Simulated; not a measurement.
# B2O6Li2Cd2, RPBE: a self-consistent calculation at fixed positions

Program: an electronic-structure code (development build), plane waves with its own PAW datasets. The cell is strained, with displaced atoms. It was generated, and needn't be a real material.

## Input

Lengths are in Å, energies in eV and positions fractional. Keys for the starting density, mixing and convergence are left out.

```yaml
crystal:
  lattice:
    - [2.006764, 3.776512, 2.668812]
    - [6.241214, -0.075873, 0.066829]
    - [-0.09271, 0.066258, -5.207919]
  atoms:
    - { symbol: B, position: [0.195723, 0.746871, 0.930936] }
    - { symbol: B, position: [0.802418, 0.264866, 0.067204] }
    - { symbol: O, position: [0.376542, 0.818314, 0.86081] }
    - { symbol: O, position: [0.620949, 0.18812, 0.155613] }
    - { symbol: O, position: [0.267551, 0.712364, 0.216766] }
    - { symbol: O, position: [0.729774, 0.302987, 0.774946] }
    - { symbol: Li, position: [0.444248, 0.323485, 0.359931] }
    - { symbol: Li, position: [0.561418, 0.677032, 0.607368] }
    - { symbol: Cd, position: [0.152095, 0.254372, 0.747371] }
    - { symbol: Cd, position: [0.845919, 0.768651, 0.263023] }
    - { symbol: O, position: [0.027824, 0.324776, 0.278429] }
    - { symbol: O, position: [0.963474, 0.685871, 0.717463] }
kpoints:
  mp_grid: { grid: [5, 3, 4], shift: [0.0, 0.0, 0.0] }
magnetization:
  spin_polarized: false
scf:
  occupations: { method: fermi_dirac }
  lower_state_search: "off"
hamiltonian:
  pseudopotentials: { kind: paw }
  xc: rpbe
basis:
  ecutwfc: 420
```

## Result

- Free energy: -20672.3253 eV per cell, -1722.6938 eV per atom (its zero depends on the PAW datasets)
- Energy extrapolated to zero smearing: -20672.3253 eV per cell
- Valence electrons: 88
- k-points at the start of the run: 31
- Spin: not polarised

Electrons near each atom are the smooth valence density's integral over a sphere (radii in Å: B 1.15, O 0.95, Li 1.40, Cd 1.40). The spheres may overlap, only waves up to 11 Å⁻¹ are summed, and the values aren't ionic charges.

| Atom | Electrons |
|---|---|
| B 1 | 5.97 |
| B 2 | 5.61 |
| O 3 | 5.92 |
| O 4 | 5.89 |
| O 5 | 5.96 |
| O 6 | 5.92 |
| Li 7 | 4.37 |
| Li 8 | 4.32 |
| Cd 9 | 18.90 |
| Cd 10 | 18.89 |
| O 11 | 5.98 |
| O 12 | 5.98 |

Long-wave Fourier components of the smooth valence density, as its integral over the cell times exp(-iG·r), in electrons:

| h k l | d, Å | Re | Im |
|---|---|---|---|
| 0 1 0 | 5.582 | -4.34 | 0.14 |
| 0 0 1 | 4.309 | 4.82 | -0.57 |
| 1 0 -1 | 4.306 | -23.7 | -2.37 |
| 1 1 0 | 4.138 | -13.7 | 1.12 |
| 1 1 -1 | 3.973 | -13.7 | 0.45 |
| 0 1 1 | 3.868 | 23.5 | -2.96 |
| 1 0 0 | 3.833 | 16.1 | 0.37 |
| 0 1 -1 | 3.086 | -14.1 | 1.23 |
| 1 -1 -1 | 3.033 | -5.09 | 0.67 |
| 1 2 0 | 2.976 | -14.0 | 2.61 |
| 0 2 0 | 2.791 | -48.5 | 5.16 |
| 1 2 -1 | 2.702 | 8.96 | -0.62 |
| 1 -1 0 | 2.655 | 4.22 | 0.75 |
| 0 2 1 | 2.635 | -1.31 | 0.64 |

This state isn't known to be the ground state.
